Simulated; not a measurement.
# Sn2Nb6, PBEsol: a self-consistent calculation at fixed positions

Program: an electronic-structure code (development build), plane waves with its own PAW datasets. The cell is a crystal's, with a point defect. It was generated, and needn't be a real material.

## Input

Lengths are in Å, energies in eV and positions fractional. Keys for the starting density, mixing and convergence are left out.

```yaml
crystal:
  lattice:
    - [5.221791, 0.060589, 0.136248]
    - [0.060589, 5.196733, 0.040861]
    - [0.136248, 0.040861, 5.353632]
  atoms:
    - { symbol: Sn, position: [0.989427, 0.047045, 0.97169] }
    - { symbol: Nb, position: [0.522801, 0.484709, 0.452956], spin: 1, spin_axis: [-0.04052, -0.01538, 0.99906] }
    - { symbol: Nb, position: [0.26038, 0.964301, 0.535538], spin: 1, spin_axis: [0.47165, -0.45105, 0.75769] }
    - { symbol: Nb, position: [0.511029, 0.772933, 0.93654], spin: 1, spin_axis: [-0.3786, 0.55226, 0.74275] }
    - { symbol: Sn, position: [0.819367, 0.968591, 0.430594] }
    - { symbol: Nb, position: [0.50526, 0.262143, 0.044493], spin: 1, spin_axis: [-0.5042, -0.85161, 0.14333] }
    - { symbol: Nb, position: [0.033746, 0.490012, 0.737747], spin: 1, spin_axis: [-0.08827, 0.0944, -0.99161] }
    - { symbol: Nb, position: [0.964791, 0.579101, 0.284135], spin: 1, spin_axis: [-0.11969, 0.97923, 0.16366] }
kpoints:
  mp_grid: { grid: [4, 4, 4], shift: [0.0, 0.5, 0.0] }
magnetization:
  noncollinear: true
  spin_orbit: false
scf:
  occupations: { method: fermi_dirac }
hamiltonian:
  pseudopotentials: { kind: paw }
  xc: pbesol
basis:
  ecutwfc: 420
```

## Result

- Free energy: -38867.0333 eV per cell, -4858.3792 eV per atom (its zero depends on the PAW datasets)
- Energy extrapolated to zero smearing: -38866.9182 eV per cell
- Valence electrons: 106
- k-points at the start of the run: 64
- Spin: spinor wavefunctions, with every site's spin moment under 0.01 μB

Electrons near each atom are the smooth valence density's integral over a sphere (radii in Å: Sn 1.40, Nb 1.40). The spheres may overlap, only waves up to 11 Å⁻¹ are summed, and the values aren't ionic charges.

| Atom | Electrons |
|---|---|
| Sn 1 | 12.77 |
| Nb 2 | 11.68 |
| Nb 3 | 11.68 |
| Nb 4 | 11.48 |
| Sn 5 | 13.02 |
| Nb 6 | 11.62 |
| Nb 7 | 11.54 |
| Nb 8 | 11.95 |

Long-wave Fourier components of the smooth valence density, as its integral over the cell times exp(-iG·r), in electrons:

| h k l | d, Å | Re | Im |
|---|---|---|---|
| 0 0 1 | 5.348 | -2.71 | -2.19 |
| 1 0 0 | 5.216 | 4.87 | 3.38 |
| 0 1 0 | 5.195 | 3.14 | 4.43 |
| 1 0 1 | 3.833 | 5.36 | 1.93 |
| 0 1 1 | 3.754 | 2.84 | -5.37 |
| 1 1 0 | 3.723 | 4.16 | 2.15 |
| 0 1 -1 | 3.700 | 3.64 | -8.23 |
| 1 0 -1 | 3.642 | -13.0 | -1.17 |
| 1 -1 0 | 3.640 | 5.71 | -2.17 |
| 1 1 1 | 3.125 | 10.6 | -4.53 |
| 1 -1 1 | 3.045 | -7.66 | 0.49 |
| 1 1 -1 | 2.990 | -10.5 | -0.12 |
| 1 -1 -1 | 2.974 | 7.64 | 10.2 |
| 0 0 2 | 2.674 | 19.8 | 11.6 |

This state isn't known to be the ground state.
